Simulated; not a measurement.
# Ba3Yb4O9, r2SCAN: a self-consistent calculation at fixed positions

Program: an electronic-structure code (development build), plane waves with its own PAW datasets. The cell is strained, with displaced atoms. It was generated, and needn't be a real material.

## Input

Lengths are in Å, energies in eV and positions fractional. Keys for the starting density, mixing and convergence are left out.

```yaml
crystal:
  lattice:
    - [5.905421, -0.049963, 0.106704]
    - [-2.995979, 5.289114, -0.032865]
    - [0.175186, -3.476976, 8.433447]
  atoms:
    - { symbol: Ba, position: [0.994826, 0.00489, 0.001288] }
    - { symbol: Ba, position: [0.178332, 0.344389, 0.512793] }
    - { symbol: Ba, position: [0.585747, 0.179308, 0.759294] }
    - { symbol: Yb, position: [0.427722, 0.873284, 0.321055] }
    - { symbol: Yb, position: [0.867422, 0.746366, 0.631113] }
    - { symbol: Yb, position: [0.746106, 0.492679, 0.233311] }
    - { symbol: Yb, position: [0.310178, 0.621681, 0.945924] }
    - { symbol: O, position: [0.18248, 0.22621, 0.781592] }
    - { symbol: O, position: [0.578255, 0.757418, 0.788713] }
    - { symbol: O, position: [0.042487, 0.595431, 0.778452] }
    - { symbol: O, position: [0.115439, 0.745917, 0.450518] }
    - { symbol: O, position: [0.704215, 0.821079, 0.448096] }
    - { symbol: O, position: [0.625444, 0.340754, 0.450473] }
    - { symbol: O, position: [0.080799, 0.480464, 0.121295] }
    - { symbol: O, position: [0.633947, 0.714586, 0.126913] }
    - { symbol: O, position: [0.423174, 0.049984, 0.124227] }
kpoints:
  mp_grid: { grid: [4, 4, 2], shift: [0.0, 0.5, 0.0] }
magnetization:
  spin_polarized: false
scf:
  occupations: { method: fermi_dirac, width: 0.0336 }
  lower_state_search: standard
hamiltonian:
  pseudopotentials: { kind: paw }
  xc: r2scan
basis:
  ecutwfc: 500
```

## Result

- Free energy: -78258.1550 eV per cell, -4891.1347 eV per atom (its zero depends on the PAW datasets)
- Energy extrapolated to zero smearing: -78258.0846 eV per cell
- Valence electrons: 180
- k-points at the start of the run: 16
- Spin: not polarised

Electrons near each atom are the smooth valence density's integral over a sphere (radii in Å: Ba 1.40, Yb 1.40, O 0.95). The spheres may overlap, only waves up to 11 Å⁻¹ are summed, and the values aren't ionic charges.

| Atom | Electrons |
|---|---|
| Ba 1 | 7.51 |
| Ba 2 | 7.37 |
| Ba 3 | 7.40 |
| Yb 4 | 22.19 |
| Yb 5 | 22.29 |
| Yb 6 | 22.10 |
| Yb 7 | 22.41 |
| O 8 | 5.72 |
| O 9 | 5.73 |
| O 10 | 5.70 |
| O 11 | 5.72 |
| O 12 | 5.68 |
| O 13 | 5.70 |
| O 14 | 5.73 |
| O 15 | 5.70 |
| O 16 | 5.67 |

Long-wave Fourier components of the smooth valence density, as its integral over the cell times exp(-iG·r), in electrons:

| h k l | d, Å | Re | Im |
|---|---|---|---|
| 0 0 1 | 8.443 | -1.48 | -10.2 |
| 0 1 -1 | 5.145 | -12.3 | -7.07 |
| 1 -1 0 | 5.053 | -10.1 | -5.30 |
| 1 0 0 | 5.045 | -11.2 | 5.81 |
| 0 1 0 | 4.875 | -21.2 | 48.7 |
| 1 -1 1 | 4.845 | -18.9 | 50.7 |
| 1 0 -1 | 4.684 | -15.7 | -47.5 |
| 0 0 2 | 4.221 | -13.3 | 3.36 |
| 1 0 1 | 4.046 | 3.22 | 2.23 |
| 0 1 -2 | 4.032 | 4.47 | -3.68 |
| 1 -1 -1 | 3.960 | 4.53 | -0.69 |
| 1 -1 2 | 3.674 | -15.1 | -0.66 |
| 0 1 1 | 3.665 | -13.9 | -3.57 |
| 1 0 -2 | 3.537 | -18.0 | 0.79 |

This state isn't known to be the ground state.
